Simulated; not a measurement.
# Sb2Tm6Fe, r2SCAN: a self-consistent calculation at fixed positions

Program: an electronic-structure code (development build), plane waves with its own PAW datasets. The cell is disordered. It was generated, and needn't be a real material.

## Input

Lengths are in Å, energies in eV and positions fractional. Keys for the starting density, mixing and convergence are left out.

```yaml
crystal:
  lattice:
    - [5.948013, -0.286563, 1.366713]
    - [1.200033, 5.971118, -0.881158]
    - [0.605559, 0.218953, 6.640802]
  atoms:
    - { symbol: Sb, position: [0.070316, 0.610119, 0.488043] }
    - { symbol: Sb, position: [0.66175, 0.989531, 0.73524] }
    - { symbol: Tm, position: [0.040962, 0.192266, 0.002411] }
    - { symbol: Tm, position: [0.416551, 0.365176, 0.627316] }
    - { symbol: Tm, position: [0.491312, 0.280554, 0.131837] }
    - { symbol: Tm, position: [0.327293, 0.742836, 0.01645] }
    - { symbol: Tm, position: [0.858304, 0.672834, 0.945451] }
    - { symbol: Tm, position: [0.094667, 0.071799, 0.447658] }
    - { symbol: Fe, position: [0.51744, 0.788082, 0.45974] }
kpoints:
  mp_grid: { grid: [3, 3, 3], shift: [0.0, 0.0, 0.5] }
magnetization:
  spin_polarized: false
scf:
  occupations: { method: fermi_dirac, width: 0.0175 }
  lower_state_search: standard
hamiltonian:
  pseudopotentials: { kind: paw }
  xc: r2scan
basis:
  ecutwfc: 500
```

## Result

- Free energy: -95012.6329 eV per cell, -10556.9592 eV per atom (its zero depends on the PAW datasets)
- Energy extrapolated to zero smearing: -95012.5832 eV per cell
- Valence electrons: 184
- k-points at the start of the run: 14
- Spin: not polarised

Electrons near each atom are the smooth valence density's integral over a sphere (radii in Å: Sb 1.40, Tm 1.40, Fe 1.40). The spheres may overlap, only waves up to 11 Å⁻¹ are summed, and the values aren't ionic charges.

| Atom | Electrons |
|---|---|
| Sb 1 | 13.25 |
| Sb 2 | 13.44 |
| Tm 3 | 21.01 |
| Tm 4 | 21.04 |
| Tm 5 | 21.04 |
| Tm 6 | 21.09 |
| Tm 7 | 21.02 |
| Tm 8 | 21.05 |
| Fe 9 | 15.29 |

Long-wave Fourier components of the smooth valence density, as its integral over the cell times exp(-iG·r), in electrons:

| h k l | d, Å | Re | Im |
|---|---|---|---|
| 0 0 1 | 6.286 | 12.2 | 5.77 |
| 0 1 0 | 6.059 | 4.20 | -1.60 |
| 1 0 0 | 5.745 | -7.82 | -23.1 |
| 1 0 1 | 5.150 | -6.86 | 9.55 |
| 0 1 -1 | 4.691 | -0.62 | 5.19 |
| 1 1 0 | 4.519 | -0.06 | 4.86 |
| 0 1 1 | 4.095 | -14.2 | -1.90 |
| 1 1 1 | 3.969 | -16.5 | -21.1 |
| 1 -1 0 | 3.889 | 24.0 | 1.27 |
| 1 -1 1 | 3.881 | -20.7 | -4.84 |
| 1 0 -1 | 3.688 | 20.1 | 11.3 |
| 1 1 -1 | 3.428 | 18.0 | 7.84 |
| 1 0 2 | 3.232 | 18.6 | 16.6 |
| 0 0 2 | 3.143 | 65.7 | -10.5 |

This state isn't known to be the ground state.
